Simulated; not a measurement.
# Pd5I2Al, r2SCAN: a self-consistent calculation at fixed positions

Program: an electronic-structure code (development build), plane waves with its own PAW datasets. The cell is strained, with displaced atoms. It was generated, and needn't be a real material.

## Input

Lengths are in Å, energies in eV and positions fractional. Keys for the starting density, mixing and convergence are left out.

```yaml
crystal:
  lattice:
    - [-0.026886, 3.85446, -0.063072]
    - [3.975368, -0.026886, 0.051307]
    - [1.850411, 2.06601, -9.921469]
  atoms:
    - { symbol: Pd, position: [0.007136, 0.008766, 0.000359] }
    - { symbol: I, position: [0.188714, 0.203705, 0.633318] }
    - { symbol: I, position: [0.811353, 0.834272, 0.366212] }
    - { symbol: Pd, position: [0.593581, 0.075503, 0.821411] }
    - { symbol: Pd, position: [0.078916, 0.586849, 0.814682] }
    - { symbol: Pd, position: [0.425555, 0.916529, 0.184119] }
    - { symbol: Pd, position: [0.909911, 0.416104, 0.175605] }
    - { symbol: Al, position: [0.510646, 0.490894, 0.002086] }
kpoints:
  mp_grid: { grid: [5, 5, 2], shift: [0.0, 0.0, 0.5] }
magnetization:
  spin_polarized: false
scf:
  occupations: { method: fermi_dirac }
  lower_state_search: "off"
hamiltonian:
  pseudopotentials: { kind: paw }
  xc: r2scan
basis:
  ecutwfc: 500
```

## Result

- Free energy: -50528.2786 eV per cell, -6316.0348 eV per atom (its zero depends on the PAW datasets)
- Energy extrapolated to zero smearing: -50528.2348 eV per cell
- Valence electrons: 127
- k-points at the start of the run: 25
- Spin: not polarised

Electrons near each atom are the smooth valence density's integral over a sphere (radii in Å: Pd 1.40, I 1.40, Al 1.40). The spheres may overlap, only waves up to 11 Å⁻¹ are summed, and the values aren't ionic charges.

| Atom | Electrons |
|---|---|
| Pd 1 | 17.60 |
| I 2 | 15.19 |
| I 3 | 15.18 |
| Pd 4 | 17.54 |
| Pd 5 | 17.52 |
| Pd 6 | 17.55 |
| Pd 7 | 17.54 |
| Al 8 | 2.32 |

Long-wave Fourier components of the smooth valence density, as its integral over the cell times exp(-iG·r), in electrons:

| h k l | d, Å | Re | Im |
|---|---|---|---|
| 0 0 1 | 9.909 | 27.4 | 0.09 |
| 0 0 2 | 4.955 | -25.3 | -0.62 |
| 0 1 0 | 3.916 | 22.8 | -1.17 |
| 0 1 1 | 3.878 | 21.9 | -2.34 |
| 1 0 1 | 3.804 | 23.1 | 2.66 |
| 1 0 0 | 3.760 | 21.4 | 1.71 |
| 0 1 -1 | 3.444 | -8.28 | 1.65 |
| 1 0 2 | 3.375 | -8.95 | -1.43 |
| 0 1 2 | 3.368 | -10.2 | 1.92 |
| 0 0 3 | 3.303 | -17.3 | -1.01 |
| 1 0 -1 | 3.284 | -8.50 | -0.57 |
| 0 1 -2 | 2.842 | 27.6 | -5.37 |
| 1 0 3 | 2.807 | 27.0 | -5.57 |
| 1 -1 0 | 2.785 | -13.8 | 3.20 |

This state isn't known to be the ground state.
